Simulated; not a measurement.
# Pr2Se2Te4, PBE: a self-consistent calculation at fixed positions

Program: an electronic-structure code (development build), plane waves with its own PAW datasets. The cell is strained, with displaced atoms. It was generated, and needn't be a real material.

## Input

Lengths are in Å, energies in eV and positions fractional. Keys for the starting density, mixing and convergence are left out.

```yaml
crystal:
  lattice:
    - [4.209881, -0.001818, 0.004762]
    - [2.110279, -11.999162, 0.087312]
    - [-0.004773, 0.028987, -4.332852]
  atoms:
    - { symbol: Pr, position: [0.144014, 0.648913, 0.749285] }
    - { symbol: Pr, position: [0.83292, 0.366774, 0.232446] }
    - { symbol: Se, position: [0.303767, 0.407166, 0.767372] }
    - { symbol: Se, position: [0.676501, 0.585757, 0.239868] }
    - { symbol: Te, position: [0.912397, 0.141549, 0.753966] }
    - { symbol: Te, position: [0.02155, 0.857001, 0.20622] }
    - { symbol: Te, position: [0.575702, 0.85268, 0.757391] }
    - { symbol: Te, position: [0.408712, 0.14708, 0.252539] }
kpoints:
  mp_grid: { grid: [4, 2, 4], shift: [0.0, 0.0, 0.5] }
magnetization:
  spin_polarized: true
scf:
  occupations: { method: fermi_dirac, width: 0.1053 }
hamiltonian:
  pseudopotentials: { kind: paw }
  xc: pbe
basis:
  ecutwfc: 420
```

## Result

- Free energy: -52735.4630 eV per cell, -6591.9329 eV per atom (its zero depends on the PAW datasets)
- Energy extrapolated to zero smearing: -52735.2561 eV per cell
- Valence electrons: 122
- k-points at the start of the run: 16
- Spin: collinear
- Total spin moment of the cell: about 3.9 μB

Electrons near each atom are the smooth valence density's integral over a sphere (radii in Å: Pr 1.40, Se 1.40, Te 1.40). The spheres may overlap, only waves up to 11 Å⁻¹ are summed, and the values aren't ionic charges. The spin moments are the program's own, from other spheres that don't overlap.

| Atom | Electrons | Spin moment, μB |
|---|---|---|
| Pr 1 | 10.43 | 2.04 |
| Pr 2 | 10.47 | 1.93 |
| Se 3 | 15.13 | -0.07 |
| Se 4 | 15.18 | -0.06 |
| Te 5 | 14.07 | -0.02 |
| Te 6 | 14.14 | -0.02 |
| Te 7 | 14.15 | -0.02 |
| Te 8 | 14.08 | -0.03 |

Long-wave Fourier components of the smooth valence density, as its integral over the cell times exp(-iG·r), in electrons:

| h k l | d, Å | Re | Im |
|---|---|---|---|
| 0 1 0 | 11.997 | -4.00 | 0.26 |
| 0 2 0 | 5.999 | -5.00 | 0.89 |
| 0 0 1 | 4.332 | 7.10 | 0.45 |
| 1 1 0 | 4.147 | -1.57 | 2.90 |
| 1 0 0 | 4.146 | 0.26 | 3.58 |
| 0 1 -1 | 4.093 | -0.72 | 0.54 |
| 0 1 1 | 4.057 | 0.56 | 3.04 |
| 0 3 0 | 3.999 | -25.5 | -2.21 |
| 1 2 0 | 3.727 | 0.15 | 2.42 |
| 1 -1 0 | 3.724 | 10.3 | 0.35 |
| 0 2 -1 | 3.535 | 8.30 | 6.76 |
| 0 2 1 | 3.490 | -8.34 | 2.22 |
| 1 3 0 | 3.166 | -11.9 | -5.97 |
| 1 -2 0 | 3.163 | -10.5 | -0.34 |

This state isn't known to be the ground state. An open f shell has many self-consistent states, and a run often ends in a higher one.
